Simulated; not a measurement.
# Te4CdAl2, PBE: a self-consistent calculation at fixed positions

Program: an electronic-structure code (development build), plane waves with its own PAW datasets. The cell is strained, with displaced atoms. It was generated, and needn't be a real material.

## Input

Lengths are in Å, energies in eV and positions fractional. Keys for the starting density, mixing and convergence are left out.

```yaml
crystal:
  lattice:
    - [-0.000964, 6.037044, -0.025693]
    - [6.024313, -0.000964, 0.007253]
    - [3.004308, 3.044134, -6.12436]
  atoms:
    - { symbol: Te, position: [0.404106, 0.396224, 0.731829] }
    - { symbol: Te, position: [0.622981, 0.158191, 0.249782] }
    - { symbol: Te, position: [0.856191, 0.873755, 0.754218] }
    - { symbol: Te, position: [0.120066, 0.587803, 0.261188] }
    - { symbol: Cd, position: [0.992512, 0.978384, 0.019243] }
    - { symbol: Al, position: [0.744593, 0.236919, 0.508463] }
    - { symbol: Al, position: [0.488393, 0.504226, 0.974782] }
kpoints:
  mp_grid: { grid: [4, 4, 3], shift: [0.0, 0.5, 0.0] }
magnetization:
  spin_polarized: false
scf:
  occupations: { method: fermi_dirac }
  lower_state_search: "off"
hamiltonian:
  pseudopotentials: { kind: paw }
  xc: pbe
basis:
  ecutwfc: 420
```

## Result

- Free energy: -37251.5889 eV per cell, -5321.6556 eV per atom (its zero depends on the PAW datasets)
- Energy extrapolated to zero smearing: -37251.5889 eV per cell
- Valence electrons: 90
- k-points at the start of the run: 24
- Spin: not polarised

Electrons near each atom are the smooth valence density's integral over a sphere (radii in Å: Te 1.40, Cd 1.40, Al 1.40). The spheres may overlap, only waves up to 11 Å⁻¹ are summed, and the values aren't ionic charges.

| Atom | Electrons |
|---|---|
| Te 1 | 14.32 |
| Te 2 | 14.26 |
| Te 3 | 14.28 |
| Te 4 | 14.28 |
| Cd 5 | 18.82 |
| Al 6 | 2.31 |
| Al 7 | 2.27 |

Long-wave Fourier components of the smooth valence density, as the integral over the cell of the density times exp(-iG·r), in electrons:

| h k l | d, Å | Re | Im |
|---|---|---|---|
| 0 0 1 | 6.115 | 15.5 | -1.86 |
| 1 0 1 | 5.432 | 13.6 | -4.35 |
| 0 1 0 | 5.409 | 10.3 | -2.04 |
| 0 1 1 | 5.399 | 12.2 | 5.21 |
| 1 0 0 | 5.395 | 13.0 | 5.46 |
| 1 -1 0 | 4.265 | 16.3 | -0.73 |
| 1 1 1 | 4.264 | 15.7 | 2.39 |
| 1 -1 1 | 3.511 | 15.0 | 39.1 |
| 1 1 2 | 3.505 | 15.4 | -42.9 |
| 1 1 0 | 3.490 | 17.3 | 44.1 |
| 1 -1 -1 | 3.486 | 16.9 | -41.5 |
| 1 0 2 | 3.392 | 14.8 | -1.78 |
| 0 1 -1 | 3.380 | 19.3 | 2.69 |
| 0 1 2 | 3.373 | 15.0 | 0.73 |

This state isn't known to be the ground state.
